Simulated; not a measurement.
# UCO5, RPBE +U: a self-consistent calculation at fixed positions

Program: an electronic-structure code (development build), plane waves with its own PAW datasets. The cell matches entry 9004535 of the Crystallography Open Database, at 1.000 times its volume per atom.

## Input

Lengths are in Å, energies in eV and positions fractional. Keys for the starting density, mixing and convergence are left out.

```yaml
crystal:
  lattice:
    - [-2.42, 4.6365, 2.149]
    - [2.42, -4.6365, 2.149]
    - [2.42, 4.6365, -2.149]
  atoms:
    - { symbol: U, position: [0.0, 0.0, 0.0] }
    - { symbol: C, position: [0.3864, 0.8864, 0.5] }
    - { symbol: O, position: [0.8071, 0.9951, 0.812] }
    - { symbol: O, position: [0.1831, 0.9951, 0.188] }
    - { symbol: O, position: [0.5066, 0.7704, 0.2638] }
    - { symbol: O, position: [0.5066, 0.2428, 0.7362] }
    - { symbol: O, position: [0.0795, 0.5795, 0.5] }
kpoints:
  mp_grid: { grid: [5, 6, 4], shift: [0.5, 0.0, 0.5] }
magnetization:
  spin_polarized: true
scf:
  occupations: { method: fermi_dirac }
hamiltonian:
  pseudopotentials: { kind: paw }
  xc: rpbe
  hubbard:
    projectors: all-electron-ortho-atomic
    sites: [{ species: U, l: f, u_eff: 5.54 }]
    double_counting: amf
basis:
  ecutwfc: 420
```

## Result

- Free energy: -17213.6430 eV per cell, -2459.0919 eV per atom (its zero depends on the PAW datasets)
- Energy extrapolated to zero smearing: -17213.6430 eV per cell
- Valence electrons: 48
- k-points at the start of the run: 60
- Spin: collinear, with every site's spin moment under 0.01 μB

Electrons near each atom are the smooth valence density's integral over a sphere (radii in Å: U 1.40, C 1.06, O 0.95). The spheres may overlap, only waves up to 11 Å⁻¹ are summed, and the values aren't ionic charges.

| Atom | Electrons |
|---|---|
| U 1 | 12.28 |
| C 2 | 6.12 |
| O 3 | 5.88 |
| O 4 | 5.88 |
| O 5 | 6.03 |
| O 6 | 6.03 |
| O 7 | 5.96 |

Eigenvalues of the Hubbard occupation matrices (spin up; spin down):

- U 1 5f: 0.01 0.01 0.02 0.09 0.28 0.28 0.70; 0.01 0.01 0.02 0.09 0.28 0.28 0.70

Long-wave Fourier components of the smooth valence density, as the integral over the cell of the density times exp(-iG·r), in electrons:

| h k l | d, Å | Re | Im |
|---|---|---|---|
| 1 -1 1 | 4.636 | 20.2 | 0.00 |
| 0 0 1 | 4.291 | 3.52 | 0.00 |
| 1 -1 0 | 4.291 | 3.52 | 0.00 |
| 0 1 -1 | 3.900 | 3.98 | -3.57 |
| 1 0 0 | 3.900 | 3.98 | -3.57 |
| 0 1 0 | 3.214 | 13.6 | 3.84 |
| 1 0 -1 | 3.214 | 13.6 | 3.84 |
| 0 1 -2 | 2.641 | -2.98 | 2.86 |
| 1 0 1 | 2.641 | -2.98 | 2.86 |
| 1 -2 1 | 2.641 | -2.98 | -2.86 |
| 2 -1 0 | 2.641 | -2.98 | 2.86 |
| 1 -1 2 | 2.605 | -9.73 | 0.00 |
| 2 -2 1 | 2.605 | -9.73 | 0.00 |
| 1 -2 2 | 2.509 | -8.98 | 2.88 |

This state isn't known to be the ground state. An open f shell has many self-consistent states, and a run often ends in a higher one.
